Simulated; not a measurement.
# Pd3Tl, r2SCAN: a self-consistent calculation at fixed positions

Program: an electronic-structure code (development build), plane waves with its own PAW datasets. The cell is a known structure type with other elements put in, at an estimated volume. It was generated, and needn't be a real material.

## Input

Lengths are in Å, energies in eV and positions fractional. Keys for the starting density, mixing and convergence are left out.

```yaml
crystal:
  lattice:
    - [4.015268, 0.0, 0.0]
    - [0.0, 4.015268, 0.0]
    - [0.0, 0.0, 4.015268]
  atoms:
    - { symbol: Pd, position: [0.0, 0.5, 0.5] }
    - { symbol: Pd, position: [0.5, 0.0, 0.5] }
    - { symbol: Pd, position: [0.5, 0.5, 0.0] }
    - { symbol: Tl, position: [0.0, 0.0, 0.0] }
kpoints:
  mp_grid: { grid: [5, 5, 5], shift: [0.0, 0.0, 0.0] }
magnetization:
  spin_polarized: false
scf:
  occupations: { method: fermi_dirac }
  lower_state_search: "off"
hamiltonian:
  pseudopotentials: { kind: paw }
  xc: r2scan
basis:
  ecutwfc: 500
```

## Result

- Free energy: -32416.7426 eV per cell, -8104.1856 eV per atom (its zero depends on the PAW datasets)
- Energy extrapolated to zero smearing: -32416.7037 eV per cell
- Valence electrons: 67
- k-points at the start of the run: 10
- Spin: not polarised

Electrons near each atom are the smooth valence density's integral over a sphere (radii in Å: Pd 1.40, Tl 1.40). The spheres may overlap, only waves up to 11 Å⁻¹ are summed, and the values aren't ionic charges.

| Atom | Electrons |
|---|---|
| Pd 1 | 17.37 |
| Pd 2 | 17.37 |
| Pd 3 | 17.37 |
| Tl 4 | 11.48 |

Long-wave Fourier components of the smooth valence density, as its integral over the cell times exp(-iG·r), in electrons:

| h k l | d, Å | Re | Im |
|---|---|---|---|
| 0 0 1 | 4.015 | -5.14 | 0.00 |
| 0 1 0 | 4.015 | -5.14 | 0.00 |
| 1 0 0 | 4.015 | -5.14 | 0.00 |
| 0 1 1 | 2.839 | -4.66 | 0.00 |
| 0 1 -1 | 2.839 | -4.66 | 0.00 |
| 1 0 1 | 2.839 | -4.66 | 0.00 |
| 1 0 -1 | 2.839 | -4.66 | 0.00 |
| 1 1 0 | 2.839 | -4.66 | 0.00 |
| 1 -1 0 | 2.839 | -4.66 | 0.00 |
| 1 1 1 | 2.318 | 32.1 | 0.00 |
| 1 1 -1 | 2.318 | 32.1 | 0.00 |
| 1 -1 1 | 2.318 | 32.1 | 0.00 |
| 1 -1 -1 | 2.318 | 32.1 | 0.00 |
| 0 0 2 | 2.008 | 26.3 | 0.00 |

This state isn't known to be the ground state.
